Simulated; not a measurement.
# La3Mg3Au3, PBE: a self-consistent calculation at fixed positions

Program: an electronic-structure code (development build), plane waves with its own PAW datasets. The cell matches entry 7704961 of the Crystallography Open Database, at 1.006 times its volume per atom.

## Input

Lengths are in Å, energies in eV and positions fractional. Keys for the starting density, mixing and convergence are left out.

```yaml
crystal:
  lattice:
    - [7.812576, 0.0, 0.0]
    - [-3.906288, 6.76589, 0.0]
    - [0.0, 0.0, 4.262872]
  atoms:
    - { symbol: La, position: [0.58449, 0.0, 0.0] }
    - { symbol: La, position: [0.41551, 0.41551, 0.0] }
    - { symbol: La, position: [0.0, 0.58449, 0.0] }
    - { symbol: Mg, position: [0.239, 0.0, 0.5] }
    - { symbol: Mg, position: [0.761, 0.761, 0.5] }
    - { symbol: Mg, position: [0.0, 0.239, 0.5] }
    - { symbol: Au, position: [0.3333, 0.6667, 0.5] }
    - { symbol: Au, position: [0.6667, 0.3333, 0.5] }
    - { symbol: Au, position: [0.0, 0.0, 0.0] }
kpoints:
  mp_grid: { grid: [3, 3, 4], shift: [0.0, 0.0, 0.5] }
magnetization:
  spin_polarized: false
scf:
  occupations: { method: fermi_dirac }
  lower_state_search: "off"
hamiltonian:
  pseudopotentials: { kind: paw }
  xc: pbe
basis:
  ecutwfc: 420
```

## Result

- Free energy: -63975.7606 eV per cell, -7108.4178 eV per atom (its zero depends on the PAW datasets)
- Energy extrapolated to zero smearing: -63975.6195 eV per cell
- Valence electrons: 120
- k-points at the start of the run: 8
- Spin: not polarised

Electrons near each atom are the smooth valence density's integral over a sphere (radii in Å: La 1.40, Mg 1.40, Au 1.40). The spheres may overlap, only waves up to 11 Å⁻¹ are summed, and the values aren't ionic charges.

| Atom | Electrons |
|---|---|
| La 1 | 8.20 |
| La 2 | 8.20 |
| La 3 | 8.20 |
| Mg 4 | 8.98 |
| Mg 5 | 8.98 |
| Mg 6 | 8.98 |
| Au 7 | 17.89 |
| Au 8 | 17.89 |
| Au 9 | 17.89 |

Long-wave Fourier components of the smooth valence density, as its integral over the cell times exp(-iG·r), in electrons:

| h k l | d, Å | Re | Im |
|---|---|---|---|
| 0 1 0 | 6.766 | 4.07 | 0.00 |
| 1 0 0 | 6.766 | 4.07 | 0.00 |
| 1 -1 0 | 6.766 | 4.05 | 0.00 |
| 0 0 1 | 4.263 | -20.3 | 0.00 |
| 1 1 0 | 3.906 | 28.6 | -3.82 |
| 1 -2 0 | 3.906 | 28.6 | -3.82 |
| 2 -1 0 | 3.906 | 28.6 | 3.82 |
| 0 1 1 | 3.607 | 14.5 | 0.00 |
| 0 1 -1 | 3.607 | 14.5 | 0.00 |
| 1 0 1 | 3.607 | 14.5 | 0.00 |
| 1 0 -1 | 3.607 | 14.5 | 0.00 |
| 1 -1 1 | 3.607 | 14.5 | 0.00 |
| 1 -1 -1 | 3.607 | 14.5 | 0.00 |
| 0 2 0 | 3.383 | 2.14 | 0.00 |

This state isn't known to be the ground state.
